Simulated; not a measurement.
# NH3, r2SCAN: a self-consistent calculation at fixed positions

Program: an electronic-structure code (development build), plane waves with its own PAW datasets. The system is an isolated atom, molecule or cluster in a periodic box.

## Input

Lengths are in Å, energies in eV and positions fractional. Keys for the starting density, mixing and convergence are left out.

```yaml
crystal:
  lattice:
    - [13.397886, 0.0, 0.0]
    - [0.0, 12.554078, 0.0]
    - [0.0, 0.0, 13.314193]
  atoms:
    - { symbol: "N", position: [0.49150781, 0.52946557, 0.486857349] }
    - { symbol: H, position: [0.448606048, 0.524405129, 0.55632865] }
    - { symbol: H, position: [0.559100135, 0.510617888, 0.48561094] }
    - { symbol: H, position: [0.440899865, 0.47053443, 0.44367135] }
kpoints:
  mp_grid: { grid: [1, 1, 1], shift: [0.0, 0.0, 0.0] }
magnetization:
  spin_polarized: false
scf:
  occupations: { method: cold, width: 0.0276 }
  lower_state_search: "off"
hamiltonian:
  pseudopotentials: { kind: paw }
  xc: r2scan
basis:
  ecutwfc: 500
```

## Result

- Free energy: -432.8442 eV per cell, -108.2111 eV per atom (its zero depends on the PAW datasets)
- Energy extrapolated to zero smearing: -432.8442 eV per cell
- Valence electrons: 8
- k-points at the start of the run: 1
- Spin: not polarised

Electrons near each atom are the smooth valence density's integral over a sphere (radii in Å: N 1.02, H 0.66). The spheres may overlap, only waves up to 11 Å⁻¹ are summed, and the values aren't ionic charges.

| Atom | Electrons |
|---|---|
| N 1 | 5.33 |
| H 2 | 0.83 |
| H 3 | 1.12 |
| H 4 | 0.75 |

Long-wave Fourier components of the smooth valence density, as its integral over the cell times exp(-iG·r), in electrons:

| h k l | d, Å | Re | Im |
|---|---|---|---|
| 1 0 0 | 13.398 | -7.68 | -0.56 |
| 0 0 1 | 13.314 | -7.69 | -0.54 |
| 0 1 0 | 12.554 | -7.64 | 1.05 |
| 1 0 1 | 9.444 | 7.36 | 1.03 |
| 1 0 -1 | 9.444 | 7.41 | 0.00 |
| 1 1 0 | 9.161 | 7.37 | -0.49 |
| 1 -1 0 | 9.161 | 7.30 | 1.56 |
| 0 1 1 | 9.134 | 7.38 | -0.51 |
| 0 1 -1 | 9.134 | 7.32 | -1.53 |
| 1 1 1 | 7.547 | -7.10 | 0.04 |
| 1 1 -1 | 7.547 | -7.09 | 0.97 |
| 1 -1 1 | 7.547 | -6.98 | -1.99 |
| 1 -1 -1 | 7.547 | -7.07 | -0.97 |
| 2 0 0 | 6.699 | 6.80 | 1.02 |

This state isn't known to be the ground state.
